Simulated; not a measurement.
# O12Cu2Pt2, r2SCAN: a self-consistent calculation at fixed positions

Program: an electronic-structure code (development build), plane waves with its own PAW datasets. The cell is a known structure type with other elements put in, at an estimated volume. It was generated, and needn't be a real material.

## Input

Lengths are in Å, energies in eV and positions fractional. Keys for the starting density, mixing and convergence are left out.

```yaml
crystal:
  lattice:
    - [2.258284, 3.993288, 0.0]
    - [-4.596455, 0.0, 0.0]
    - [-2.19595, -1.282173, 8.563807]
  atoms:
    - { symbol: O, position: [0.3632, 0.2519, 0.1264] }
    - { symbol: O, position: [0.6368, 0.7481, 0.8736] }
    - { symbol: Cu, position: [0.0, 0.0, 0.0] }
    - { symbol: Cu, position: [0.5, 0.5, 0.5] }
    - { symbol: O, position: [0.7091, 0.9583, 0.1262] }
    - { symbol: O, position: [0.2909, 0.0417, 0.8738] }
    - { symbol: O, position: [0.4627, 0.8554, 0.3741] }
    - { symbol: O, position: [0.5373, 0.1446, 0.6259] }
    - { symbol: O, position: [0.999, 0.5848, 0.1287] }
    - { symbol: O, position: [0.001, 0.4152, 0.8713] }
    - { symbol: O, position: [0.0893, 0.196, 0.3709] }
    - { symbol: O, position: [0.9107, 0.804, 0.6291] }
    - { symbol: O, position: [0.7561, 0.4943, 0.3735] }
    - { symbol: O, position: [0.2439, 0.5057, 0.6265] }
    - { symbol: Pt, position: [0.7305, 0.2236, 0.25] }
    - { symbol: Pt, position: [0.2695, 0.7764, 0.75] }
kpoints:
  mp_grid: { grid: [5, 5, 2], shift: [0.5, 0.5, 0.0] }
magnetization:
  spin_polarized: false
scf:
  occupations: { method: fermi_dirac }
  lower_state_search: "off"
hamiltonian:
  pseudopotentials: { kind: paw }
  xc: r2scan
basis:
  ecutwfc: 500
```

## Result

- Free energy: -45123.2071 eV per cell, -2820.2004 eV per atom (its zero depends on the PAW datasets)
- Energy extrapolated to zero smearing: -45123.0143 eV per cell
- Valence electrons: 146
- k-points at the start of the run: 26
- Spin: not polarised

Electrons near each atom are the smooth valence density's integral over a sphere (radii in Å: O 0.95, Cu 1.40, Pt 1.40). The spheres may overlap, only waves up to 11 Å⁻¹ are summed, and the values aren't ionic charges.

| Atom | Electrons |
|---|---|
| O 1 | 5.72 |
| O 2 | 5.72 |
| Cu 3 | 20.15 |
| Cu 4 | 20.18 |
| O 5 | 5.71 |
| O 6 | 5.71 |
| O 7 | 5.72 |
| O 8 | 5.72 |
| O 9 | 5.67 |
| O 10 | 5.67 |
| O 11 | 5.68 |
| O 12 | 5.68 |
| O 13 | 5.72 |
| O 14 | 5.72 |
| Pt 15 | 19.23 |
| Pt 16 | 19.23 |

Long-wave Fourier components of the smooth valence density, as its integral over the cell times exp(-iG·r), in electrons:

| h k l | d, Å | Re | Im |
|---|---|---|---|
| 0 0 2 | 4.282 | 4.06 | 0.00 |
| 0 1 0 | 3.957 | 4.59 | 0.00 |
| 1 0 0 | 3.949 | -3.07 | 0.00 |
| 1 -1 -1 | 3.913 | -1.62 | 0.00 |
| 0 1 1 | 3.813 | 4.73 | 0.00 |
| 1 0 -1 | 3.807 | 4.65 | 0.00 |
| 1 -1 0 | 3.802 | 4.77 | 0.00 |
| 0 1 -1 | 3.405 | 56.6 | 0.00 |
| 1 0 1 | 3.400 | 56.9 | 0.00 |
| 1 -1 -2 | 3.357 | 56.2 | 0.00 |
| 1 -1 1 | 3.158 | 1.65 | 0.00 |
| 0 1 2 | 3.147 | -3.85 | 0.00 |
| 1 0 -2 | 3.144 | 2.26 | 0.00 |
| 0 0 3 | 2.855 | 0.02 | 0.00 |

This state isn't known to be the ground state.
